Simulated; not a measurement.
# Pd2Se2Tl, LDA: a self-consistent calculation at fixed positions

Program: an electronic-structure code (development build), plane waves with its own PAW datasets. The cell is a known structure type with other elements put in, at an estimated volume. It was generated, and needn't be a real material.

## Input

Lengths are in Å, energies in eV and positions fractional. Keys for the starting density, mixing and convergence are left out.

```yaml
crystal:
  lattice:
    - [0.0, 3.934555, 0.0]
    - [3.934555, 0.0, 0.0]
    - [1.967278, 1.967278, -6.823899]
  atoms:
    - { symbol: Pd, position: [0.75, 0.25, 0.5] }
    - { symbol: Pd, position: [0.25, 0.75, 0.5] }
    - { symbol: Se, position: [0.36, 0.36, 0.28] }
    - { symbol: Se, position: [0.64, 0.64, 0.72] }
    - { symbol: Tl, position: [0.0, 0.0, 0.0] }
kpoints:
  mp_grid: { grid: [5, 5, 3], shift: [0.0, 0.0, 0.5] }
magnetization:
  spin_polarized: false
scf:
  occupations: { method: fermi_dirac }
  lower_state_search: "off"
hamiltonian:
  pseudopotentials: { kind: paw }
  xc: lda
basis:
  ecutwfc: 420
```

## Result

- Free energy: -35603.1889 eV per cell, -7120.6378 eV per atom (its zero depends on the PAW datasets)
- Energy extrapolated to zero smearing: -35603.1237 eV per cell
- Valence electrons: 81
- k-points at the start of the run: 24
- Spin: not polarised

Electrons near each atom are the smooth valence density's integral over a sphere (radii in Å: Pd 1.40, Se 1.40, Tl 1.40). The spheres may overlap, only waves up to 11 Å⁻¹ are summed, and the values aren't ionic charges.

| Atom | Electrons |
|---|---|
| Pd 1 | 17.55 |
| Pd 2 | 17.55 |
| Se 3 | 15.16 |
| Se 4 | 15.16 |
| Tl 5 | 11.16 |

Long-wave Fourier components of the smooth valence density, as the integral over the cell of the density times exp(-iG·r), in electrons:

| h k l | d, Å | Re | Im |
|---|---|---|---|
| 0 0 1 | 6.824 | -27.0 | 0.00 |
| 0 1 1 | 3.781 | -7.23 | 0.00 |
| 1 0 1 | 3.781 | -7.23 | 0.00 |
| 0 1 0 | 3.781 | -7.23 | 0.00 |
| 1 0 0 | 3.781 | -7.23 | 0.00 |
| 0 0 2 | 3.412 | 11.6 | 0.00 |
| 0 1 2 | 2.976 | 25.7 | 0.00 |
| 0 1 -1 | 2.976 | 25.7 | 0.00 |
| 1 0 2 | 2.976 | 25.7 | 0.00 |
| 1 0 -1 | 2.976 | 25.7 | 0.00 |
| 1 1 1 | 2.782 | 5.12 | 0.00 |
| 1 -1 0 | 2.782 | 5.12 | 0.00 |
| 1 1 0 | 2.576 | 22.4 | 0.00 |
| 1 1 2 | 2.576 | 22.4 | 0.00 |

This state isn't known to be the ground state.
